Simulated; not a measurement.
# Be8Br8, a composed functional: a self-consistent calculation at fixed positions

Program: an electronic-structure code (development build), plane waves with its own PAW datasets. The cell is a known structure type with other elements put in, at an estimated volume. It was generated, and needn't be a real material.

## Input

Lengths are in Å, energies in eV and positions fractional. Keys for the starting density, mixing and convergence are left out.

```yaml
crystal:
  lattice:
    - [0.0, 3.769879, 0.0]
    - [5.676544, -1.884939, 0.0]
    - [-0.457339, 1.884939, -16.634151]
  atoms:
    - { symbol: Be, position: [0.06638, 0.78283, 0.65007] }
    - { symbol: Be, position: [0.93362, 0.21717, 0.34993] }
    - { symbol: Be, position: [0.16753, 0.33998, 0.00492] }
    - { symbol: Be, position: [0.83247, 0.66002, 0.99508] }
    - { symbol: Br, position: [0.45494, 0.02033, 0.11045] }
    - { symbol: Br, position: [0.54506, 0.97967, 0.88955] }
    - { symbol: Br, position: [0.31168, 0.93359, 0.31023] }
    - { symbol: Br, position: [0.68832, 0.06641, 0.68977] }
    - { symbol: Be, position: [0.17343, 0.83985, 0.49299] }
    - { symbol: Be, position: [0.82657, 0.16015, 0.50701] }
    - { symbol: Be, position: [0.20488, 0.25755, 0.84779] }
    - { symbol: Be, position: [0.79512, 0.74245, 0.15221] }
    - { symbol: Br, position: [0.43691, 0.49026, 0.61644] }
    - { symbol: Br, position: [0.56309, 0.50974, 0.38356] }
    - { symbol: Br, position: [0.13559, 0.45758, 0.1864] }
    - { symbol: Br, position: [0.86441, 0.54242, 0.8136] }
kpoints:
  mp_grid: { grid: [5, 3, 1], shift: [0.0, 0.5, 0.5] }
magnetization:
  spin_polarized: false
scf:
  occupations: { method: fermi_dirac, width: 0.0212 }
  lower_state_search: "off"
hamiltonian:
  pseudopotentials: { kind: paw }
  xc: { exchange: { b88: 0.14, rpw86: 0.86 }, correlation: vwn5 }
basis:
  ecutwfc: 420
```

## Result

- Free energy: -23613.5023 eV per cell, -1475.8439 eV per atom (its zero depends on the PAW datasets)
- Energy extrapolated to zero smearing: -23613.5023 eV per cell
- Valence electrons: 72
- k-points at the start of the run: 8
- Spin: not polarised

Electrons near each atom are the smooth valence density's integral over a sphere (radii in Å: Be 1.31, Br 1.40). The spheres may overlap, only waves up to 11 Å⁻¹ are summed, and the values aren't ionic charges.

| Atom | Electrons |
|---|---|
| Be 1 | 1.25 |
| Be 2 | 1.25 |
| Be 3 | 1.21 |
| Be 4 | 1.21 |
| Br 5 | 6.09 |
| Br 6 | 6.09 |
| Br 7 | 6.09 |
| Br 8 | 6.09 |
| Be 9 | 1.20 |
| Be 10 | 1.20 |
| Be 11 | 1.23 |
| Be 12 | 1.23 |
| Br 13 | 6.09 |
| Br 14 | 6.09 |
| Br 15 | 6.08 |
| Br 16 | 6.08 |

Long-wave Fourier components of the smooth valence density, as its integral over the cell times exp(-iG·r), in electrons:

| h k l | d, Å | Re | Im |
|---|---|---|---|
| 0 0 1 | 16.634 | 0.55 | 0.00 |
| 0 0 2 | 8.317 | -9.58 | 0.00 |
| 0 1 0 | 5.674 | -0.27 | 0.00 |
| 0 0 3 | 5.545 | 0.81 | 0.00 |
| 0 1 -1 | 5.416 | 4.13 | 0.00 |
| 0 1 1 | 5.326 | 6.15 | 0.00 |
| 0 1 -2 | 4.748 | 3.27 | 0.00 |
| 0 1 2 | 4.628 | -1.82 | 0.00 |
| 0 0 4 | 4.159 | -15.9 | 0.00 |
| 0 1 -3 | 4.021 | 5.08 | 0.00 |
| 0 1 3 | 3.912 | 2.76 | 0.00 |
| 1 0 0 | 3.560 | -9.58 | 0.00 |
| 1 -1 1 | 3.560 | -9.58 | 0.00 |
| 1 0 1 | 3.554 | -7.63 | 0.00 |

This state isn't known to be the ground state.
